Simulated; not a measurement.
# Se2CrK, a composed functional: a self-consistent calculation at fixed positions

Program: an electronic-structure code (development build), plane waves with its own PAW datasets. The cell matches entry 4004049 of the Crystallography Open Database, at 0.976 times its volume per atom.

## Input

Lengths are in Å, energies in eV and positions fractional. Keys for the starting density, mixing and convergence are left out.

```yaml
crystal:
  lattice:
    - [0.0, 3.770032, 0.0]
    - [3.265255, -1.885016, 0.0]
    - [-1.086855, 1.885016, -7.331587]
  atoms:
    - { symbol: Se, position: [0.77273, 0.72715, 0.18169] }
    - { symbol: Se, position: [0.22727, 0.27285, 0.81831] }
    - { symbol: Cr, position: [0.5, 0.0, 0.0] }
    - { symbol: K, position: [0.0, 0.5, 0.5] }
kpoints:
  mp_grid: { grid: [3, 3, 2], shift: [0, 0, 0] }
magnetization:
  spin_polarized: false
scf:
  occupations: { method: fermi_dirac }
hamiltonian:
  pseudopotentials: { kind: paw }
  xc: { exchange: pbe, correlation: pbe, exx: { coeff: 0.231 } }
basis:
  ecutwfc: 420
```

## Result

The hybrid ran on the mesh above. Its free energy and density were then corrected to a 6×6×3 mesh, by adding the change that a PBE run showed between the two meshes.

- Free energy: -15857.6109 eV per cell, -3964.4027 eV per atom (its zero depends on the PAW datasets)
- Valence electrons: 55
- k-points at the start of the run: 10
- Spin: not polarised

Electrons near each atom are the smooth valence density's integral over a sphere (radii in Å: Se 1.40, Cr 1.40, K 1.40). The spheres may overlap, only waves up to 11 Å⁻¹ are summed, and the values aren't ionic charges.

| Atom | Electrons |
|---|---|
| Se 1 | 15.13 |
| Se 2 | 15.13 |
| Cr 3 | 13.24 |
| K 4 | 7.92 |

Long-wave Fourier components of the smooth valence density, as its integral over the cell times exp(-iG·r), in electrons:

| h k l | d, Å | Re | Im |
|---|---|---|---|
| 0 0 1 | 7.332 | 17.4 | 0.00 |
| 0 0 2 | 3.666 | 0.22 | 0.00 |
| 0 1 0 | 3.230 | 1.08 | 0.00 |
| 1 0 0 | 3.230 | -1.08 | 0.00 |
| 1 -1 1 | 3.230 | -1.11 | 0.00 |
| 1 0 1 | 3.130 | 6.76 | 0.00 |
| 1 -1 0 | 3.130 | 6.74 | 0.00 |
| 0 1 -1 | 3.130 | -6.75 | 0.00 |
| 0 1 1 | 2.808 | 31.2 | 0.00 |
| 1 0 -1 | 2.807 | -31.2 | 0.00 |
| 1 -1 2 | 2.807 | -31.2 | 0.00 |
| 1 0 2 | 2.622 | 8.93 | 0.00 |
| 1 -1 -1 | 2.622 | 8.86 | 0.00 |
| 0 1 -2 | 2.622 | -8.87 | 0.00 |

A later search on this cell and these settings reached a state 43 meV per atom lower, so the state above isn't the ground state.
